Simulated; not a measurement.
# CsCd4Sb3, PBE: a self-consistent calculation at fixed positions

Program: an electronic-structure code (development build), plane waves with its own PAW datasets. The cell is a known structure type with other elements put in, then strained and with its atoms displaced. It was generated, and needn't be a real material.

## Input

Lengths are in Å, energies in eV and positions fractional. Keys for the starting density, mixing and convergence are left out.

```yaml
crystal:
  lattice:
    - [4.608853, -0.002531, 0.000185]
    - [-0.002531, 4.616841, 0.00258]
    - [0.000443, 0.006187, 11.056519]
  atoms:
    - { symbol: Cs, position: [0.033973, 0.99878, 0.515571] }
    - { symbol: Cd, position: [0.047283, 0.518001, 0.153553] }
    - { symbol: Cd, position: [0.496342, 0.003796, 0.173377] }
    - { symbol: Cd, position: [0.120118, 0.521689, 0.83417] }
    - { symbol: Cd, position: [0.495744, 0.060923, 0.862416] }
    - { symbol: Sb, position: [0.462903, 0.519146, 0.307636] }
    - { symbol: Sb, position: [0.513823, 0.579739, 0.710978] }
    - { symbol: Sb, position: [0.017291, 0.087655, 0.982293] }
kpoints:
  mp_grid: { grid: [4, 4, 2], shift: [0.0, 0.5, 0.0] }
magnetization:
  spin_polarized: false
scf:
  occupations: { method: fermi_dirac }
  lower_state_search: "off"
hamiltonian:
  pseudopotentials: { kind: paw }
  xc: pbe
basis:
  ecutwfc: 420
```

## Result

- Free energy: -58140.5920 eV per cell, -7267.5740 eV per atom (its zero depends on the PAW datasets)
- Energy extrapolated to zero smearing: -58140.5791 eV per cell
- Valence electrons: 134
- k-points at the start of the run: 16
- Spin: not polarised

Electrons near each atom are the smooth valence density's integral over a sphere (radii in Å: Cs 1.40, Cd 1.40, Sb 1.40). The spheres may overlap, only waves up to 11 Å⁻¹ are summed, and the values aren't ionic charges.

| Atom | Electrons |
|---|---|
| Cs 1 | 6.70 |
| Cd 2 | 18.83 |
| Cd 3 | 18.77 |
| Cd 4 | 19.12 |
| Cd 5 | 18.96 |
| Sb 6 | 13.25 |
| Sb 7 | 13.42 |
| Sb 8 | 13.37 |

Long-wave Fourier components of the smooth valence density, as its integral over the cell times exp(-iG·r), in electrons:

| h k l | d, Å | Re | Im |
|---|---|---|---|
| 0 0 1 | 11.056 | 39.8 | 1.28 |
| 0 0 2 | 5.528 | -29.7 | 5.72 |
| 0 1 0 | 4.617 | -7.60 | -1.47 |
| 1 0 0 | 4.609 | -11.5 | -21.1 |
| 0 1 1 | 4.262 | 11.5 | -10.8 |
| 0 1 -1 | 4.259 | 10.5 | -8.59 |
| 1 0 1 | 4.254 | 12.2 | -7.64 |
| 1 0 -1 | 4.254 | 7.22 | -8.69 |
| 0 0 3 | 3.686 | -35.7 | 8.09 |
| 0 1 2 | 3.546 | 37.0 | -9.72 |
| 0 1 -2 | 3.542 | 21.7 | -11.9 |
| 1 0 2 | 3.540 | 37.3 | -0.80 |
| 1 0 -2 | 3.540 | 23.5 | 12.5 |
| 1 -1 0 | 3.264 | -22.9 | 15.0 |

This state isn't known to be the ground state.
